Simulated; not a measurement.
# Rb4Cu2Cl8, PBE: a self-consistent calculation at fixed positions

Program: an electronic-structure code (development build), plane waves with its own PAW datasets. The cell is a known structure type with other elements put in, then strained and with its atoms displaced. It was generated, and needn't be a real material.

## Input

Lengths are in Å, energies in eV and positions fractional. Keys for the starting density, mixing and convergence are left out.

```yaml
crystal:
  lattice:
    - [0.06205, 7.149404, -0.058058]
    - [8.009437, -3.505078, -0.023885]
    - [0.047274, 0.058202, -7.185676]
  atoms:
    - { symbol: Rb, position: [0.381315, 0.73838, 0.01142] }
    - { symbol: Rb, position: [0.140991, 0.284237, 0.518201] }
    - { symbol: Rb, position: [0.643868, 0.267445, 0.974754] }
    - { symbol: Rb, position: [0.869411, 0.728259, 0.504876] }
    - { symbol: Cu, position: [0.991045, 0.015013, 0.971873] }
    - { symbol: Cu, position: [0.485613, 0.008537, 0.49896] }
    - { symbol: Cl, position: [0.206835, 0.003184, 0.773609] }
    - { symbol: Cl, position: [0.276798, 0.979021, 0.272169] }
    - { symbol: Cl, position: [0.771142, 0.004832, 0.219312] }
    - { symbol: Cl, position: [0.716412, 0.995384, 0.708133] }
    - { symbol: Cl, position: [0.183211, 0.308418, 0.014051] }
    - { symbol: Cl, position: [0.333525, 0.703185, 0.505105] }
    - { symbol: Cl, position: [0.830322, 0.663618, 0.970273] }
    - { symbol: Cl, position: [0.639131, 0.29073, 0.519568] }
kpoints:
  mp_grid: { grid: [3, 3, 3], shift: [0.0, 0.0, 0.0] }
magnetization:
  spin_polarized: false
scf:
  occupations: { method: fermi_dirac }
  lower_state_search: "off"
hamiltonian:
  pseudopotentials: { kind: paw }
  xc: pbe
basis:
  ecutwfc: 420
```

## Result

- Free energy: -34974.1378 eV per cell, -2498.1527 eV per atom (its zero depends on the PAW datasets)
- Energy extrapolated to zero smearing: -34974.0219 eV per cell
- Valence electrons: 130
- k-points at the start of the run: 14
- Spin: not polarised

Electrons near each atom are the smooth valence density's integral over a sphere (radii in Å: Rb 1.40, Cu 1.40, Cl 1.28). The spheres may overlap, only waves up to 11 Å⁻¹ are summed, and the values aren't ionic charges.

| Atom | Electrons |
|---|---|
| Rb 1 | 7.45 |
| Rb 2 | 7.44 |
| Rb 3 | 7.46 |
| Rb 4 | 7.44 |
| Cu 5 | 18.45 |
| Cu 6 | 18.57 |
| Cl 7 | 6.30 |
| Cl 8 | 6.27 |
| Cl 9 | 6.22 |
| Cl 10 | 6.24 |
| Cl 11 | 6.19 |
| Cl 12 | 6.19 |
| Cl 13 | 6.16 |
| Cl 14 | 6.22 |

Long-wave Fourier components of the smooth valence density, as its integral over the cell times exp(-iG·r), in electrons:

| h k l | d, Å | Re | Im |
|---|---|---|---|
| 0 1 0 | 8.039 | 48.4 | -2.34 |
| 0 0 1 | 7.184 | -0.66 | 6.23 |
| 1 0 0 | 6.574 | -1.63 | -0.81 |
| 1 -1 0 | 6.490 | -1.45 | -0.37 |
| 0 1 1 | 5.392 | 0.54 | 0.51 |
| 0 1 -1 | 5.323 | -3.42 | -3.30 |
| 1 0 1 | 4.899 | 25.7 | 6.99 |
| 1 -1 1 | 4.839 | 32.8 | 9.12 |
| 1 0 -1 | 4.802 | 30.6 | -0.39 |
| 1 -1 -1 | 4.794 | 28.8 | 0.14 |
| 1 1 0 | 4.324 | -0.71 | -0.89 |
| 1 -2 0 | 4.253 | -2.46 | 3.15 |
| 0 2 0 | 4.019 | 14.9 | -3.91 |
| 1 1 1 | 3.738 | 30.6 | -0.80 |

This state isn't known to be the ground state.
